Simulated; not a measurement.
# CuCrS2, a composed functional: a self-consistent calculation at fixed positions

Program: an electronic-structure code (development build), plane waves with its own PAW datasets. The cell is strained, with displaced atoms. It was generated, and needn't be a real material.

## Input

Lengths are in Å, energies in eV and positions fractional. Keys for the starting density, mixing and convergence are left out.

```yaml
crystal:
  lattice:
    - [3.494824, -0.041509, -0.026454]
    - [-1.78336, 3.082383, 0.002097]
    - [-0.023394, -2.064091, 6.298598]
  atoms:
    - { symbol: Cu, position: [0.143415, 0.29474, 0.444123], spin: 1.0 }
    - { symbol: Cr, position: [0.935153, 0.905757, 0.984787], spin: -3.0 }
    - { symbol: S, position: [0.303671, 0.491762, 0.731861] }
    - { symbol: S, position: [0.806616, 0.590812, 0.278643] }
kpoints:
  mp_grid: { grid: [4, 4, 2], shift: [0, 0, 0] }
magnetization:
  spin_polarized: true
scf:
  occupations: { method: methfessel_paxton, width: 0.0104 }
hamiltonian:
  pseudopotentials: { kind: paw }
  xc:
    exchange: pbe
    correlation: pbe
    exx: { coeff: 0.367, omega: 0.112 }
basis:
  ecutwfc: 420
```

## Result

The hybrid ran on the mesh above. Its free energy and density were then corrected to a 6×6×3 mesh, by adding the change that a PBE run showed between the two meshes.

- Free energy: -11806.4715 eV per cell, -2951.6179 eV per atom (its zero depends on the PAW datasets)
- Valence electrons: 45
- k-points at the start of the run: 20
- Spin: collinear
- Total spin moment of the cell: about -3.0 μB

Electrons near each atom are the smooth valence density's integral over a sphere (radii in Å: Cu 1.40, Cr 1.40, S 1.32). The spheres may overlap, only waves up to 11 Å⁻¹ are summed, and the values aren't ionic charges. The spin moments are the program's own, from other spheres that don't overlap.

| Atom | Electrons | Spin moment, μB |
|---|---|---|
| Cu 1 | 19.58 | 0.18 |
| Cr 2 | 12.97 | -3.21 |
| S 3 | 5.96 | 0.19 |
| S 4 | 5.58 | 0.13 |

Long-wave Fourier components of the smooth valence density, as the integral over the cell of the density times exp(-iG·r), in electrons:

| h k l | d, Å | Re | Im |
|---|---|---|---|
| 0 0 1 | 6.290 | -5.70 | -4.83 |
| 0 0 2 | 3.145 | 15.3 | 11.8 |
| 1 -1 0 | 3.031 | 19.3 | 10.1 |
| 0 1 -1 | 3.025 | 16.0 | 16.5 |
| 1 0 0 | 2.959 | 17.5 | -7.68 |
| 1 -1 1 | 2.908 | 0.38 | -14.1 |
| 0 1 0 | 2.905 | -1.01 | -7.42 |
| 1 0 -1 | 2.876 | -0.46 | 17.9 |
| 1 -1 -1 | 2.582 | 0.37 | -10.2 |
| 0 1 -2 | 2.577 | 0.21 | -5.00 |
| 1 0 1 | 2.515 | -0.89 | 9.70 |
| 1 0 -2 | 2.370 | 8.08 | -11.4 |
| 0 1 1 | 2.369 | 6.37 | 17.5 |
| 1 -1 2 | 2.369 | 6.77 | 12.9 |

This state isn't known to be the ground state. The atoms' spin moments are those before the correction to the finer mesh. A hybrid can settle in a wrong state on a partly filled d or f shell, so these values are doubtful.
